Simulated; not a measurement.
# CaVO3, HSE06: a self-consistent calculation at fixed positions

Program: an electronic-structure code (development build), plane waves with its own PAW datasets. The cell is a known structure type with other elements put in, at an estimated volume. It was generated, and needn't be a real material.

## Input

Lengths are in Å, energies in eV and positions fractional. Keys for the starting density, mixing and convergence are left out.

```yaml
crystal:
  lattice:
    - [-3.73025869, 0.0, 0.0]
    - [0.0, -2.65456023, 2.66157664]
    - [0.0, 2.65456023, 2.66157664]
  atoms:
    - { symbol: Ca, position: [0.0, 0.0, 0.0], spin: 0.0 }
    - { symbol: V, position: [0.5, 0.5169, 0.5169], spin: 2.0 }
    - { symbol: O, position: [0.0, 0.401, 0.401], spin: 0.0 }
    - { symbol: O, position: [0.5, 0.9926, 0.5046], spin: 0.0 }
    - { symbol: O, position: [0.5, 0.5046, 0.9926], spin: 0.0 }
kpoints:
  mp_grid: { grid: [5, 5, 5], shift: [0, 0, 0] }
magnetization:
  spin_polarized: true
scf:
  occupations: { method: fermi_dirac }
hamiltonian:
  pseudopotentials: { kind: paw }
  xc: hse06
basis:
  ecutwfc: 420
```

## Result

- Free energy: -6435.9808 eV per cell, -1287.1962 eV per atom (its zero depends on the PAW datasets)
- Energy extrapolated to zero smearing: -6435.9803 eV per cell
- Valence electrons: 41
- k-points at the start of the run: 27
- Spin: collinear
- Total spin moment of the cell: about 1.0 μB

Electrons near each atom are the smooth valence density's integral over a sphere (radii in Å: Ca 1.40, V 1.40, O 0.95). The spheres may overlap, only waves up to 11 Å⁻¹ are summed, and the values aren't ionic charges. The spin moments are the program's own, from other spheres that don't overlap.

| Atom | Electrons | Spin moment, μB |
|---|---|---|
| Ca 1 | 8.54 | 0.00 |
| V 2 | 13.75 | 0.73 |
| O 3 | 5.80 | 0.03 |
| O 4 | 5.83 | 0.01 |
| O 5 | 5.83 | 0.01 |

Long-wave Fourier components of the smooth valence density, as its integral over the cell times exp(-iG·r), in electrons:

| h k l | d, Å | Re | Im |
|---|---|---|---|
| 0 0 1 | 3.759 | -6.84 | -1.60 |
| 0 1 0 | 3.759 | -6.84 | -1.60 |
| 1 0 0 | 3.730 | -7.73 | 0.00 |
| 0 1 1 | 2.662 | 5.38 | 2.22 |
| 0 1 -1 | 2.655 | 8.24 | 0.00 |
| 1 0 1 | 2.648 | 9.00 | -3.59 |
| 1 0 -1 | 2.648 | 9.00 | 3.59 |
| 1 1 0 | 2.648 | 9.00 | -3.59 |
| 1 -1 0 | 2.648 | 9.00 | 3.59 |
| 1 1 1 | 2.167 | 5.81 | 4.72 |
| 1 -1 -1 | 2.167 | 5.81 | -4.72 |
| 1 1 -1 | 2.163 | 8.04 | 0.00 |
| 1 -1 1 | 2.163 | 8.04 | 0.00 |
| 0 0 2 | 1.879 | 14.8 | 1.66 |

This state isn't known to be the ground state. A hybrid can settle in a wrong state on a partly filled d or f shell, so these values are doubtful.
